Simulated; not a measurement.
# Ga2Ir2O8, PBE: a self-consistent calculation at fixed positions

Program: an electronic-structure code (development build), plane waves with its own PAW datasets. The cell is a known structure type with other elements put in, at an estimated volume. It was generated, and needn't be a real material.

## Input

Lengths are in Å, energies in eV and positions fractional. Keys for the starting density, mixing and convergence are left out.

```yaml
crystal:
  lattice:
    - [0.0, 5.133301, 0.0]
    - [5.133301, 0.0, 0.0]
    - [2.56665, 2.56665, -5.896004]
  atoms:
    - { symbol: Ga, position: [0.875, 0.625, 0.75] }
    - { symbol: Ga, position: [0.125, 0.375, 0.25] }
    - { symbol: Ir, position: [0.375, 0.125, 0.75] }
    - { symbol: Ir, position: [0.625, 0.875, 0.25] }
    - { symbol: O, position: [0.18532, 0.27827, 0.90008] }
    - { symbol: O, position: [0.77827, 0.9146, 0.40008] }
    - { symbol: O, position: [0.4146, 0.82165, 0.90008] }
    - { symbol: O, position: [0.32165, 0.68532, 0.40008] }
    - { symbol: O, position: [0.81468, 0.72173, 0.09992] }
    - { symbol: O, position: [0.22173, 0.0854, 0.59992] }
    - { symbol: O, position: [0.5854, 0.17835, 0.09992] }
    - { symbol: O, position: [0.67835, 0.31468, 0.59992] }
kpoints:
  mp_grid: { grid: [4, 4, 3], shift: [0.0, 0.0, 0.0] }
magnetization:
  spin_polarized: false
scf:
  occupations: { method: fermi_dirac }
  lower_state_search: "off"
hamiltonian:
  pseudopotentials: { kind: paw }
  xc: pbe
basis:
  ecutwfc: 420
```

## Result

- Free energy: -35951.0288 eV per cell, -2995.9191 eV per atom (its zero depends on the PAW datasets)
- Energy extrapolated to zero smearing: -35950.8845 eV per cell
- Valence electrons: 108
- k-points at the start of the run: 26
- Spin: not polarised

Electrons near each atom are the smooth valence density's integral over a sphere (radii in Å: Ga 1.40, Ir 1.40, O 0.95). The spheres may overlap, only waves up to 11 Å⁻¹ are summed, and the values aren't ionic charges.

| Atom | Electrons |
|---|---|
| Ga 1 | 11.57 |
| Ga 2 | 11.57 |
| Ir 3 | 20.20 |
| Ir 4 | 20.20 |
| O 5 | 6.04 |
| O 6 | 6.04 |
| O 7 | 6.04 |
| O 8 | 6.04 |
| O 9 | 6.04 |
| O 10 | 6.04 |
| O 11 | 6.04 |
| O 12 | 6.04 |

Long-wave Fourier components of the smooth valence density, as its integral over the cell times exp(-iG·r), in electrons:

| h k l | d, Å | Re | Im |
|---|---|---|---|
| 0 1 0 | 4.707 | 10.7 | 0.00 |
| 0 1 1 | 4.707 | 10.7 | 0.00 |
| 1 0 0 | 4.707 | -10.7 | 0.00 |
| 1 0 1 | 4.707 | 10.7 | 0.00 |
| 0 1 2 | 3.121 | -10.7 | 0.00 |
| 0 1 -1 | 3.121 | -10.7 | 0.00 |
| 1 0 2 | 3.121 | 10.7 | 0.00 |
| 1 0 -1 | 3.121 | -10.7 | 0.00 |
| 1 -1 1 | 3.091 | 40.2 | 0.00 |
| 1 -1 -1 | 3.091 | -40.2 | 0.00 |
| 1 1 0 | 3.091 | -40.2 | 0.00 |
| 1 1 2 | 3.091 | 40.2 | 0.00 |
| 0 0 2 | 2.948 | -26.0 | 0.00 |
| 0 2 1 | 2.567 | 19.8 | 0.00 |

This state isn't known to be the ground state.
